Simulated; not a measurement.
# BaGd2CoO5, a composed functional: a self-consistent calculation at fixed positions

Program: an electronic-structure code (development build), plane waves with its own PAW datasets. The cell is strained, with displaced atoms. It was generated, and needn't be a real material.

## Input

Lengths are in Å, energies in eV and positions fractional. Keys for the starting density, mixing and convergence are left out.

```yaml
crystal:
  lattice:
    - [-0.155514, 5.610235, 0.156813]
    - [3.866845, -0.100049, -0.048245]
    - [1.930017, 2.599618, -5.784036]
  atoms:
    - { symbol: Ba, position: [0.032388, 0.021873, 0.982174] }
    - { symbol: Gd, position: [0.693411, 0.201634, 0.621535] }
    - { symbol: Gd, position: [0.288652, 0.799115, 0.403745] }
    - { symbol: Co, position: [0.509761, 0.51602, 0.994976] }
    - { symbol: O, position: [0.507586, 0.958103, 0.028533] }
    - { symbol: O, position: [0.094092, 0.37128, 0.321402] }
    - { symbol: O, position: [0.607052, 0.331894, 0.270639] }
    - { symbol: O, position: [0.890872, 0.645198, 0.713906] }
    - { symbol: O, position: [0.369015, 0.635588, 0.70522] }
kpoints:
  mp_grid: { grid: [4, 5, 3], shift: [0.5, 0.0, 0.0] }
magnetization:
  spin_polarized: false
scf:
  occupations: { method: cold, width: 0.0686 }
  lower_state_search: "off"
hamiltonian:
  pseudopotentials: { kind: paw }
  xc: { exchange: slater, correlation: lda }
basis:
  ecutwfc: 420
```

## Result

- Free energy: -31867.9634 eV per cell, -3540.8848 eV per atom (its zero depends on the PAW datasets)
- Energy extrapolated to zero smearing: -31867.9617 eV per cell
- Valence electrons: 93
- k-points at the start of the run: 30
- Spin: not polarised

Electrons near each atom are the smooth valence density's integral over a sphere (radii in Å: Ba 1.40, Gd 1.40, Co 1.39, O 0.95). The spheres may overlap, only waves up to 11 Å⁻¹ are summed, and the values aren't ionic charges.

| Atom | Electrons |
|---|---|
| Ba 1 | 7.39 |
| Gd 2 | 15.95 |
| Gd 3 | 16.14 |
| Co 4 | 17.11 |
| O 5 | 5.73 |
| O 6 | 5.58 |
| O 7 | 5.55 |
| O 8 | 5.59 |
| O 9 | 5.61 |

Long-wave Fourier components of the smooth valence density, as its integral over the cell times exp(-iG·r), in electrons:

| h k l | d, Å | Re | Im |
|---|---|---|---|
| 0 0 1 | 5.830 | -1.27 | 2.36 |
| 1 0 0 | 5.156 | -21.8 | -0.82 |
| 1 0 1 | 4.945 | -24.8 | 3.27 |
| 0 1 1 | 3.691 | -6.64 | 0.10 |
| 0 1 0 | 3.641 | -9.10 | 1.75 |
| 1 0 -1 | 3.276 | 2.70 | 2.38 |
| 1 -1 0 | 3.260 | -12.0 | 0.35 |
| 1 0 2 | 3.116 | 7.03 | 1.10 |
| 1 1 1 | 3.103 | -9.03 | -2.20 |
| 0 0 2 | 2.915 | 8.96 | -0.38 |
| 1 -1 -1 | 2.909 | 27.9 | -0.30 |
| 2 0 1 | 2.799 | 21.9 | -4.20 |
| 1 -1 1 | 2.786 | 26.7 | 2.21 |
| 0 1 2 | 2.772 | -6.58 | 2.60 |

This state isn't known to be the ground state.
